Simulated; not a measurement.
# SrGe2Cd2, PBE: a self-consistent calculation at fixed positions

Program: an electronic-structure code (development build), plane waves with its own PAW datasets. The cell matches entry 7222881 of the Crystallography Open Database, at 1.019 times its volume per atom.

## Input

Lengths are in Å, energies in eV and positions fractional. Keys for the starting density, mixing and convergence are left out.

```yaml
crystal:
  lattice:
    - [0.0, 4.588994, 0.0]
    - [4.588994, 0.0, 0.0]
    - [2.294497, 2.294497, -5.851973]
  atoms:
    - { symbol: Sr, position: [0.0, 0.0, 0.0] }
    - { symbol: Ge, position: [0.391, 0.391, 0.218] }
    - { symbol: Ge, position: [0.609, 0.609, 0.782] }
    - { symbol: Cd, position: [0.75, 0.25, 0.5] }
    - { symbol: Cd, position: [0.25, 0.75, 0.5] }
kpoints:
  mp_grid: { grid: [4, 4, 3], shift: [0.5, 0.5, 0.0] }
magnetization:
  spin_polarized: false
scf:
  occupations: { method: fermi_dirac }
  lower_state_search: "off"
hamiltonian:
  pseudopotentials: { kind: paw }
  xc: pbe
basis:
  ecutwfc: 420
```

## Result

- Free energy: -28644.7334 eV per cell, -5728.9467 eV per atom (its zero depends on the PAW datasets)
- Energy extrapolated to zero smearing: -28644.7015 eV per cell
- Valence electrons: 78
- k-points at the start of the run: 16
- Spin: not polarised

Electrons near each atom are the smooth valence density's integral over a sphere (radii in Å: Sr 1.40, Ge 1.40, Cd 1.40). The spheres may overlap, only waves up to 11 Å⁻¹ are summed, and the values aren't ionic charges.

| Atom | Electrons |
|---|---|
| Sr 1 | 7.94 |
| Ge 2 | 12.87 |
| Ge 3 | 12.87 |
| Cd 4 | 18.73 |
| Cd 5 | 18.73 |

Long-wave Fourier components of the smooth valence density, as its integral over the cell times exp(-iG·r), in electrons:

| h k l | d, Å | Re | Im |
|---|---|---|---|
| 0 0 1 | 5.852 | -22.8 | 0.00 |
| 0 1 0 | 4.272 | -11.3 | 0.00 |
| 0 1 1 | 4.272 | -11.3 | 0.00 |
| 1 0 0 | 4.272 | -11.3 | 0.00 |
| 1 0 1 | 4.272 | -11.3 | 0.00 |
| 1 1 1 | 3.245 | -3.17 | 0.00 |
| 1 -1 0 | 3.245 | -3.14 | 0.00 |
| 0 1 2 | 2.972 | 13.5 | 0.00 |
| 0 1 -1 | 2.972 | 13.5 | 0.00 |
| 1 0 2 | 2.972 | 13.5 | 0.00 |
| 1 0 -1 | 2.972 | 13.5 | 0.00 |
| 0 0 2 | 2.926 | 13.2 | 0.00 |
| 1 1 0 | 2.838 | 33.9 | 0.00 |
| 1 1 2 | 2.838 | 33.9 | 0.00 |

This state isn't known to be the ground state.
